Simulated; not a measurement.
# B3NaBa4N6, PBE: a self-consistent calculation at fixed positions

Program: an electronic-structure code (development build), plane waves with its own PAW datasets. The cell is strained, with displaced atoms. It was generated, and needn't be a real material.

## Input

Lengths are in Å, energies in eV and positions fractional. Keys for the starting density, mixing and convergence are left out.

```yaml
crystal:
  lattice:
    - [-3.957327, 3.964985, 3.959221]
    - [3.9707, -3.982807, 3.990417]
    - [3.949523, 3.975004, -3.977044]
  atoms:
    - { symbol: B, position: [0.977295, 0.488654, 0.503806] }
    - { symbol: B, position: [0.513344, 0.000154, 0.489999] }
    - { symbol: B, position: [0.498776, 0.520375, 0.032201] }
    - { symbol: Na, position: [0.015011, 0.994118, 0.003539] }
    - { symbol: Ba, position: [0.494043, 0.507608, 0.535764] }
    - { symbol: Ba, position: [0.478086, 0.008488, 0.985208] }
    - { symbol: Ba, position: [0.991529, 0.001316, 0.498417] }
    - { symbol: Ba, position: [0.999876, 0.482814, 0.005372] }
    - { symbol: "N", position: [0.986677, 0.339921, 0.323771] }
    - { symbol: "N", position: [0.310612, 0.007379, 0.342348] }
    - { symbol: "N", position: [0.97777, 0.680331, 0.651953] }
    - { symbol: "N", position: [0.68362, 0.983146, 0.651925] }
    - { symbol: "N", position: [0.336949, 0.335916, 0.991627] }
    - { symbol: "N", position: [0.658445, 0.684729, 0.971773] }
kpoints:
  mp_grid: { grid: [3, 3, 3], shift: [0.5, 0.0, 0.0] }
magnetization:
  spin_polarized: false
scf:
  occupations: { method: fermi_dirac }
  lower_state_search: "off"
hamiltonian:
  pseudopotentials: { kind: paw }
  xc: pbe
basis:
  ecutwfc: 420
```

## Result

- Free energy: -28068.0616 eV per cell, -2004.8615 eV per atom (its zero depends on the PAW datasets)
- Energy extrapolated to zero smearing: -28068.0616 eV per cell
- Valence electrons: 88
- k-points at the start of the run: 14
- Spin: not polarised

Electrons near each atom are the smooth valence density's integral over a sphere (radii in Å: B 1.15, Na 1.40, Ba 1.40, N 1.02). The spheres may overlap, only waves up to 11 Å⁻¹ are summed, and the values aren't ionic charges.

| Atom | Electrons |
|---|---|
| B 1 | 4.29 |
| B 2 | 3.88 |
| B 3 | 4.16 |
| Na 4 | 8.36 |
| Ba 5 | 7.45 |
| Ba 6 | 7.39 |
| Ba 7 | 7.43 |
| Ba 8 | 7.39 |
| N 9 | 5.04 |
| N 10 | 4.91 |
| N 11 | 5.02 |
| N 12 | 5.00 |
| N 13 | 5.19 |
| N 14 | 4.84 |

Long-wave Fourier components of the smooth valence density, as the integral over the cell of the density times exp(-iG·r), in electrons:

| h k l | d, Å | Re | Im |
|---|---|---|---|
| 0 1 -1 | 5.630 | 6.60 | -0.60 |
| 0 1 0 | 5.620 | 6.38 | 0.48 |
| 1 -1 0 | 5.613 | 8.05 | -0.24 |
| 1 0 0 | 5.605 | 6.47 | -0.14 |
| 0 0 1 | 5.602 | 4.96 | 1.76 |
| 1 0 -1 | 5.601 | 5.69 | 0.00 |
| 1 1 -1 | 3.975 | 4.16 | -1.14 |
| 1 -1 1 | 3.970 | 3.45 | 2.12 |
| 1 -1 -1 | 3.960 | 4.16 | -3.26 |
| 0 2 -1 | 3.252 | -6.04 | 1.98 |
| 1 -2 1 | 3.250 | -5.05 | -5.85 |
| 1 -2 0 | 3.245 | -3.43 | -4.70 |
| 1 1 -2 | 3.243 | -8.25 | 3.39 |
| 0 1 -2 | 3.242 | -4.10 | -1.73 |

This state isn't known to be the ground state.
